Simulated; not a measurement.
# Lu4InGe4Co2, PBE: a self-consistent calculation at fixed positions

Program: an electronic-structure code (development build), plane waves with its own PAW datasets. The cell is a known structure type with other elements put in, then strained and with its atoms displaced. It was generated, and needn't be a real material.

## Input

Lengths are in Å, energies in eV and positions fractional. Keys for the starting density, mixing and convergence are left out.

```yaml
crystal:
  lattice:
    - [0.082597, 4.294847, 0.050929]
    - [7.600797, -1.996623, -0.121081]
    - [2.300206, -0.036418, -6.724202]
  atoms:
    - { symbol: Lu, position: [0.47398, 0.844649, 0.364607] }
    - { symbol: Lu, position: [0.577787, 0.190089, 0.629395] }
    - { symbol: Lu, position: [0.285995, 0.652574, 0.955835] }
    - { symbol: Lu, position: [0.638737, 0.303862, 0.060352] }
    - { symbol: In, position: [0.066157, 0.988863, 0.031086] }
    - { symbol: Ge, position: [0.223328, 0.372379, 0.738862] }
    - { symbol: Ge, position: [0.851793, 0.600752, 0.240961] }
    - { symbol: Ge, position: [0.083734, 0.10701, 0.313589] }
    - { symbol: Ge, position: [0.879407, 0.867089, 0.691008] }
    - { symbol: Co, position: [0.216438, 0.451138, 0.37102] }
    - { symbol: Co, position: [0.74797, 0.585994, 0.652398] }
kpoints:
  mp_grid: { grid: [4, 3, 3], shift: [0.5, 0.5, 0.5] }
magnetization:
  spin_polarized: false
scf:
  occupations: { method: fermi_dirac }
  lower_state_search: "off"
hamiltonian:
  pseudopotentials: { kind: paw }
  xc: pbe
basis:
  ecutwfc: 420
```

## Result

- Free energy: -91963.8635 eV per cell, -8360.3512 eV per atom (its zero depends on the PAW datasets)
- Energy extrapolated to zero smearing: -91963.7279 eV per cell
- Valence electrons: 203
- k-points at the start of the run: 18
- Spin: not polarised

Electrons near each atom are the smooth valence density's integral over a sphere (radii in Å: Lu 1.40, In 1.40, Ge 1.40, Co 1.39). The spheres may overlap, only waves up to 11 Å⁻¹ are summed, and the values aren't ionic charges.

| Atom | Electrons |
|---|---|
| Lu 1 | 22.89 |
| Lu 2 | 22.88 |
| Lu 3 | 22.94 |
| Lu 4 | 22.93 |
| In 5 | 11.67 |
| Ge 6 | 13.18 |
| Ge 7 | 13.23 |
| Ge 8 | 13.18 |
| Ge 9 | 13.12 |
| Co 10 | 16.71 |
| Co 11 | 16.63 |

Long-wave Fourier components of the smooth valence density, as its integral over the cell times exp(-iG·r), in electrons:

| h k l | d, Å | Re | Im |
|---|---|---|---|
| 0 1 0 | 7.194 | -17.7 | -1.10 |
| 0 0 1 | 6.693 | -6.34 | -3.37 |
| 0 1 1 | 6.010 | -4.24 | -6.16 |
| 0 1 -1 | 4.241 | -16.0 | 5.77 |
| 1 0 0 | 4.164 | -16.7 | -1.60 |
| 1 -1 0 | 4.063 | -6.09 | -4.52 |
| 0 2 1 | 3.735 | -1.63 | -19.9 |
| 1 -1 -1 | 3.671 | -19.7 | -20.2 |
| 1 0 1 | 3.658 | -4.57 | -14.4 |
| 0 2 0 | 3.597 | -11.4 | -3.65 |
| 0 1 2 | 3.520 | -30.4 | -2.30 |
| 1 0 -1 | 3.425 | 20.4 | -5.23 |
| 0 0 2 | 3.347 | -7.50 | -7.64 |
| 1 -1 1 | 3.304 | 2.32 | -0.88 |

This state isn't known to be the ground state.
